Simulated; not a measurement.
# O4Cl4Co4, PBE +U: a self-consistent calculation at fixed positions

Program: an electronic-structure code (development build), plane waves with its own PAW datasets. The cell is a known structure type with other elements put in, at an estimated volume. It was generated, and needn't be a real material.

## Input

Lengths are in Å, energies in eV and positions fractional. Keys for the starting density, mixing and convergence are left out.

```yaml
crystal:
  lattice:
    - [3.64744463, 3.23799772, 0.0]
    - [3.64744463, -3.23799772, 0.0]
    - [0.0, 0.0, 7.7505785]
  atoms:
    - { symbol: O, position: [0.25, 0.5, 0.9446] }
    - { symbol: O, position: [0.75, 0.0, 0.9446] }
    - { symbol: O, position: [0.25, 0.0, 0.0554] }
    - { symbol: O, position: [0.75, 0.5, 0.0554] }
    - { symbol: Cl, position: [0.25, 0.0, 0.66804] }
    - { symbol: Cl, position: [0.75, 0.5, 0.66804] }
    - { symbol: Cl, position: [0.25, 0.5, 0.33196] }
    - { symbol: Cl, position: [0.75, 0.0, 0.33196] }
    - { symbol: Co, position: [0.0, 0.25, 0.88068], spin: 3.0 }
    - { symbol: Co, position: [0.5, 0.75, 0.88068], spin: 3.0 }
    - { symbol: Co, position: [0.0, 0.75, 0.11932], spin: 3.0 }
    - { symbol: Co, position: [0.5, 0.25, 0.11932], spin: 3.0 }
kpoints:
  mp_grid: { grid: [4, 4, 3], shift: [0.5, 0.5, 0.0] }
magnetization:
  spin_polarized: true
scf:
  occupations: { method: fermi_dirac }
hamiltonian:
  pseudopotentials: { kind: paw }
  xc: pbe
  hubbard:
    projectors: all-electron-ortho-atomic
    sites: [{ species: Co, l: d, u_eff: 4.32 }]
basis:
  ecutwfc: 420
```

## Result

- Free energy: -27083.0946 eV per cell, -2256.9245 eV per atom (its zero depends on the PAW datasets)
- Energy extrapolated to zero smearing: -27083.0215 eV per cell
- Valence electrons: 120
- k-points at the start of the run: 12
- Spin: collinear
- Total spin moment of the cell: about 8.0 μB

Electrons near each atom are the smooth valence density's integral over a sphere (radii in Å: O 0.95, Cl 1.28, Co 1.39). The spheres may overlap, only waves up to 11 Å⁻¹ are summed, and the values aren't ionic charges. The spin moments are the program's own, from other spheres that don't overlap.

| Atom | Electrons | Spin moment, μB |
|---|---|---|
| O 1 | 5.67 | -0.20 |
| O 2 | 5.67 | -0.20 |
| O 3 | 5.67 | -0.20 |
| O 4 | 5.67 | -0.20 |
| Cl 5 | 6.21 | -0.06 |
| Cl 6 | 6.21 | -0.06 |
| Cl 7 | 6.21 | -0.06 |
| Cl 8 | 6.21 | -0.06 |
| Co 9 | 17.00 | 2.06 |
| Co 10 | 17.00 | 2.06 |
| Co 11 | 17.00 | 2.06 |
| Co 12 | 17.00 | 2.06 |

Long-wave Fourier components of the smooth valence density, as its integral over the cell times exp(-iG·r), in electrons:

| h k l | d, Å | Re | Im |
|---|---|---|---|
| 0 0 1 | 7.751 | 55.9 | 0.00 |
| 0 0 2 | 3.875 | 9.70 | 0.00 |
| 1 1 1 | 3.300 | 42.6 | 0.00 |
| 1 1 -1 | 3.300 | -42.6 | 0.00 |
| 1 -1 1 | 2.988 | -27.4 | 0.00 |
| 1 -1 -1 | 2.988 | 27.4 | 0.00 |
| 1 1 2 | 2.656 | 26.5 | 0.00 |
| 1 1 -2 | 2.656 | -26.5 | 0.00 |
| 0 0 3 | 2.583 | -9.85 | 0.00 |
| 1 -1 2 | 2.485 | -62.9 | 0.00 |
| 1 -1 -2 | 2.485 | 62.9 | 0.00 |
| 0 2 0 | 2.421 | -19.5 | 0.00 |
| 2 0 0 | 2.421 | 19.5 | 0.00 |
| 0 2 1 | 2.311 | -21.9 | 0.00 |

This state isn't known to be the ground state.
